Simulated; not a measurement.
# Mo6Pt2, a composed functional: a self-consistent calculation at fixed positions

Program: an electronic-structure code (development build), plane waves with its own PAW datasets. The cell is strained, with displaced atoms. It was generated, and needn't be a real material.

## Input

Lengths are in Å, energies in eV and positions fractional. Keys for the starting density, mixing and convergence are left out.

```yaml
crystal:
  lattice:
    - [5.119645, 0.027263, 0.124048]
    - [0.027263, 4.892533, 0.040738]
    - [0.124048, 0.040738, 5.141286]
  atoms:
    - { symbol: Mo, position: [0.250563, 0.000394, 0.502156] }
    - { symbol: Mo, position: [0.496886, 0.74731, 0.99322] }
    - { symbol: Mo, position: [0.751658, 0.014413, 0.502945] }
    - { symbol: Mo, position: [0.497209, 0.254803, 0.007663] }
    - { symbol: Mo, position: [0.004875, 0.49527, 0.728494] }
    - { symbol: Mo, position: [0.000683, 0.50565, 0.262495] }
    - { symbol: Pt, position: [0.000827, 0.00235, 0.985769] }
    - { symbol: Pt, position: [0.502472, 0.504525, 0.515176] }
kpoints:
  mp_grid: { grid: [4, 4, 4], shift: [0.5, 0.5, 0.0] }
magnetization:
  spin_polarized: false
scf:
  occupations: { method: fermi_dirac }
  lower_state_search: "off"
hamiltonian:
  pseudopotentials: { kind: paw }
  xc: { exchange: pbe, correlation: lyp }
basis:
  ecutwfc: 420
```

## Result

- Free energy: -54740.0953 eV per cell, -6842.5119 eV per atom (its zero depends on the PAW datasets)
- Energy extrapolated to zero smearing: -54739.9686 eV per cell
- Valence electrons: 120
- k-points at the start of the run: 32
- Spin: not polarised

Electrons near each atom are the smooth valence density's integral over a sphere (radii in Å: Mo 1.40, Pt 1.40). The spheres may overlap, only waves up to 11 Å⁻¹ are summed, and the values aren't ionic charges.

| Atom | Electrons |
|---|---|
| Mo 1 | 12.78 |
| Mo 2 | 12.84 |
| Mo 3 | 12.77 |
| Mo 4 | 12.84 |
| Mo 5 | 12.84 |
| Mo 6 | 12.78 |
| Pt 7 | 17.21 |
| Pt 8 | 17.28 |

Long-wave Fourier components of the smooth valence density, as its integral over the cell times exp(-iG·r), in electrons:

| h k l | d, Å | Re | Im |
|---|---|---|---|
| 0 0 1 | 5.136 | -2.42 | 2.99 |
| 1 0 0 | 5.115 | 0.09 | -0.66 |
| 0 1 0 | 4.892 | -0.54 | -0.76 |
| 1 0 1 | 3.715 | 4.91 | -0.65 |
| 0 1 1 | 3.571 | 8.05 | 0.60 |
| 1 1 0 | 3.554 | 8.10 | -0.47 |
| 1 0 -1 | 3.540 | 4.52 | -0.47 |
| 1 -1 0 | 3.517 | 6.48 | 0.53 |
| 0 1 -1 | 3.515 | 8.47 | 0.05 |
| 1 1 1 | 2.986 | 2.40 | 2.35 |
| 1 -1 1 | 2.932 | 1.20 | 1.95 |
| 1 -1 -1 | 2.873 | 3.98 | -2.00 |
| 1 1 -1 | 2.863 | 0.33 | -1.71 |
| 0 0 2 | 2.568 | 31.3 | -1.30 |

This state isn't known to be the ground state.
